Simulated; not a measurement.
# F6I2Sn4, r2SCAN with spin-orbit coupling: a self-consistent calculation at fixed positions

Program: an electronic-structure code (development build), plane waves with its own PAW datasets. The cell matches entry 2106885 of the Crystallography Open Database, at 0.994 times its volume per atom.

## Input

Lengths are in Å, energies in eV and positions fractional. Keys for the starting density, mixing and convergence are left out.

```yaml
crystal:
  lattice:
    - [0.0, 4.362859, 0.0]
    - [6.738426, -2.181429, 0.0]
    - [0.0, 0.0, -9.322604]
  atoms:
    - { symbol: F, position: [0.2085, 0.417, 0.462] }
    - { symbol: F, position: [0.7915, 0.583, 0.962] }
    - { symbol: F, position: [0.2085, 0.417, 0.038] }
    - { symbol: F, position: [0.7915, 0.583, 0.538] }
    - { symbol: I, position: [0.0167, 0.0334, 0.75] }
    - { symbol: I, position: [0.9833, 0.9666, 0.25] }
    - { symbol: F, position: [0.2887, 0.5774, 0.75] }
    - { symbol: F, position: [0.7113, 0.4226, 0.25] }
    - { symbol: Sn, position: [0.362, 0.724, 0.5641] }
    - { symbol: Sn, position: [0.638, 0.276, 0.0641] }
    - { symbol: Sn, position: [0.362, 0.724, 0.9359] }
    - { symbol: Sn, position: [0.638, 0.276, 0.4359] }
kpoints:
  mp_grid: { grid: [4, 3, 2], shift: [0.5, 0.0, 0.0] }
magnetization:
  noncollinear: true
  spin_orbit: true
scf:
  occupations: { method: fermi_dirac }
hamiltonian:
  pseudopotentials: { kind: paw_fr }
  xc: r2scan
basis:
  ecutwfc: 500
```

## Result

- Free energy: -44009.0703 eV per cell, -3667.4225 eV per atom (its zero depends on the PAW datasets)
- Energy extrapolated to zero smearing: -44009.0703 eV per cell
- Valence electrons: 132
- k-points at the start of the run: 12
- Spin: spinor wavefunctions, with every site's spin moment under 0.01 μB

Electrons near each atom are the smooth valence density's integral over a sphere (radii in Å: F 0.96, I 1.40, Sn 1.40). The spheres may overlap, only waves up to 11 Å⁻¹ are summed, and the values aren't ionic charges.

| Atom | Electrons |
|---|---|
| F 1 | 6.72 |
| F 2 | 6.72 |
| F 3 | 6.72 |
| F 4 | 6.72 |
| I 5 | 15.09 |
| I 6 | 15.09 |
| F 7 | 6.81 |
| F 8 | 6.81 |
| Sn 9 | 12.09 |
| Sn 10 | 12.09 |
| Sn 11 | 12.09 |
| Sn 12 | 12.09 |

Long-wave Fourier components of the smooth valence density, as the integral over the cell of the density times exp(-iG·r), in electrons:

| h k l | d, Å | Re | Im |
|---|---|---|---|
| 0 1 0 | 6.738 | -13.1 | 0.00 |
| 0 1 1 | 5.461 | -20.6 | 0.00 |
| 0 1 -1 | 5.461 | 20.6 | 0.00 |
| 0 0 2 | 4.661 | 12.6 | 0.00 |
| 1 0 0 | 4.151 | 2.67 | 0.00 |
| 1 -1 0 | 4.151 | 2.67 | 0.00 |
| 0 1 2 | 3.833 | -35.8 | 0.00 |
| 0 1 -2 | 3.833 | -35.8 | 0.00 |
| 1 0 1 | 3.792 | 19.9 | 0.00 |
| 1 0 -1 | 3.792 | -19.9 | 0.00 |
| 1 -1 1 | 3.792 | -19.9 | 0.00 |
| 1 -1 -1 | 3.792 | 19.9 | 0.00 |
| 0 2 0 | 3.369 | 5.06 | 0.00 |
| 0 2 1 | 3.169 | 26.5 | 0.00 |

This state isn't known to be the ground state.
